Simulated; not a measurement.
# GdInPd2, HSE06: a self-consistent calculation at fixed positions

Program: an electronic-structure code (development build), plane waves with its own PAW datasets. The cell matches entry 1523492 of the Crystallography Open Database, at 1.023 times its volume per atom.

## Input

Lengths are in Å, energies in eV and positions fractional. Keys for the starting density, mixing and convergence are left out.

```yaml
crystal:
  lattice:
    - [0.0, 3.403571, 3.403571]
    - [3.403571, 0.0, 3.403571]
    - [3.403571, 3.403571, 0.0]
  atoms:
    - { symbol: Gd, position: [0.5, 0.5, 0.5] }
    - { symbol: In, position: [0.0, 0.0, 0.0] }
    - { symbol: Pd, position: [0.25, 0.25, 0.25] }
    - { symbol: Pd, position: [0.75, 0.75, 0.75] }
kpoints:
  mp_grid: { grid: [3, 3, 3], shift: [0, 0, 0] }
magnetization:
  spin_polarized: false
scf:
  occupations: { method: fermi_dirac }
hamiltonian:
  pseudopotentials: { kind: paw }
  xc: hse06
basis:
  ecutwfc: 420
```

## Result

The hybrid ran on the mesh above. Its free energy and density were then corrected to a 5×5×5 mesh, by adding the change that a PBE run showed between the two meshes.

- Free energy: -28880.9089 eV per cell, -7220.2272 eV per atom (its zero depends on the PAW datasets)
- Valence electrons: 67
- Spin: not polarised

Electrons near each atom are the smooth valence density's integral over a sphere (radii in Å: Gd 1.40, In 1.40, Pd 1.40). The spheres may overlap, only waves up to 11 Å⁻¹ are summed, and the values aren't ionic charges.

| Atom | Electrons |
|---|---|
| Gd 1 | 16.00 |
| In 2 | 11.49 |
| Pd 3 | 17.32 |
| Pd 4 | 17.32 |

Long-wave Fourier components of the smooth valence density, as its integral over the cell times exp(-iG·r), in electrons:

| h k l | d, Å | Re | Im |
|---|---|---|---|
| 0 1 0 | 3.930 | -3.60 | 0.00 |
| 1 0 0 | 3.930 | -3.60 | 0.00 |
| 0 0 1 | 3.930 | -3.60 | 0.00 |
| 1 1 1 | 3.930 | -3.60 | 0.00 |
| 0 1 1 | 3.404 | -5.59 | 0.00 |
| 1 0 1 | 3.404 | -5.59 | 0.00 |
| 1 1 0 | 3.404 | -5.59 | 0.00 |
| 1 -1 0 | 2.407 | 33.5 | 0.00 |
| 0 1 -1 | 2.407 | 33.5 | 0.00 |
| 1 0 -1 | 2.407 | 33.5 | 0.00 |
| 1 1 2 | 2.407 | 33.5 | 0.00 |
| 1 2 1 | 2.407 | 33.5 | 0.00 |
| 2 1 1 | 2.407 | 33.5 | 0.00 |
| 1 -1 1 | 2.052 | -2.04 | 0.00 |

This state isn't known to be the ground state.
